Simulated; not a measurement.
# ScCuGa3, PBE0: a self-consistent calculation at fixed positions

Program: an electronic-structure code (development build), plane waves with its own PAW datasets. The cell is a known structure type with other elements put in, then strained and with its atoms displaced. It was generated, and needn't be a real material.

## Input

Lengths are in Å, energies in eV and positions fractional. Keys for the starting density, mixing and convergence are left out.

```yaml
crystal:
  lattice:
    - [0.005314, 4.140278, 0.018346]
    - [4.116198, 0.005314, -0.008184]
    - [2.07089, 2.050079, -5.168986]
  atoms:
    - { symbol: Sc, position: [0.581368, 0.546716, 0.853091], spin: 0.0 }
    - { symbol: Cu, position: [0.178318, 0.199657, 0.632679], spin: 1.0 }
    - { symbol: Ga, position: [0.970302, 0.906186, 0.13057], spin: 0.0 }
    - { symbol: Ga, position: [0.717325, 0.315222, 0.389331], spin: 0.0 }
    - { symbol: Ga, position: [0.345337, 0.822491, 0.374122], spin: 0.0 }
kpoints:
  mp_grid: { grid: [3, 3, 2], shift: [0, 0, 0] }
magnetization:
  spin_polarized: true
scf:
  occupations: { method: fermi_dirac }
hamiltonian:
  pseudopotentials: { kind: paw }
  xc: pbe0
basis:
  ecutwfc: 420
```

## Result

The hybrid ran on the mesh above. Its free energy and density were then corrected to a 5×5×4 mesh, by adding the change that a PBE run showed between the two meshes.

- Free energy: -20111.6342 eV per cell, -4022.3268 eV per atom (its zero depends on the PAW datasets)
- Valence electrons: 69
- k-points at the start of the run: 10
- Spin: collinear
- Total spin moment of the cell: about 0.1 μB

Electrons near each atom are the smooth valence density's integral over a sphere (radii in Å: Sc 1.40, Cu 1.40, Ga 1.40). The spheres may overlap, only waves up to 11 Å⁻¹ are summed, and the values aren't ionic charges. The spin moments are the program's own, from other spheres that don't overlap.

| Atom | Electrons | Spin moment, μB |
|---|---|---|
| Sc 1 | 9.26 | 0.02 |
| Cu 2 | 18.87 | 0.01 |
| Ga 3 | 12.29 | 0.00 |
| Ga 4 | 12.42 | 0.01 |
| Ga 5 | 12.33 | 0.01 |

Long-wave Fourier components of the smooth valence density, as its integral over the cell times exp(-iG·r), in electrons:

| h k l | d, Å | Re | Im |
|---|---|---|---|
| 0 0 1 | 5.174 | -15.2 | -3.74 |
| 1 0 0 | 3.856 | 2.72 | -7.36 |
| 1 0 1 | 3.832 | 13.5 | 9.54 |
| 0 1 1 | 3.830 | 12.4 | 7.38 |
| 0 1 0 | 3.820 | 6.80 | -7.62 |
| 1 1 1 | 2.923 | 12.7 | -2.55 |
| 1 -1 0 | 2.915 | 12.2 | -6.82 |
| 1 0 -1 | 2.662 | -5.02 | 10.7 |
| 0 1 2 | 2.649 | -9.90 | -17.0 |
| 1 0 2 | 2.639 | -14.6 | -23.3 |
| 0 1 -1 | 2.639 | -13.5 | 20.2 |
| 0 0 2 | 2.587 | -2.00 | -0.11 |
| 1 -1 -1 | 2.550 | 15.2 | -19.8 |
| 1 1 0 | 2.549 | 12.0 | -16.2 |

This state isn't known to be the ground state.
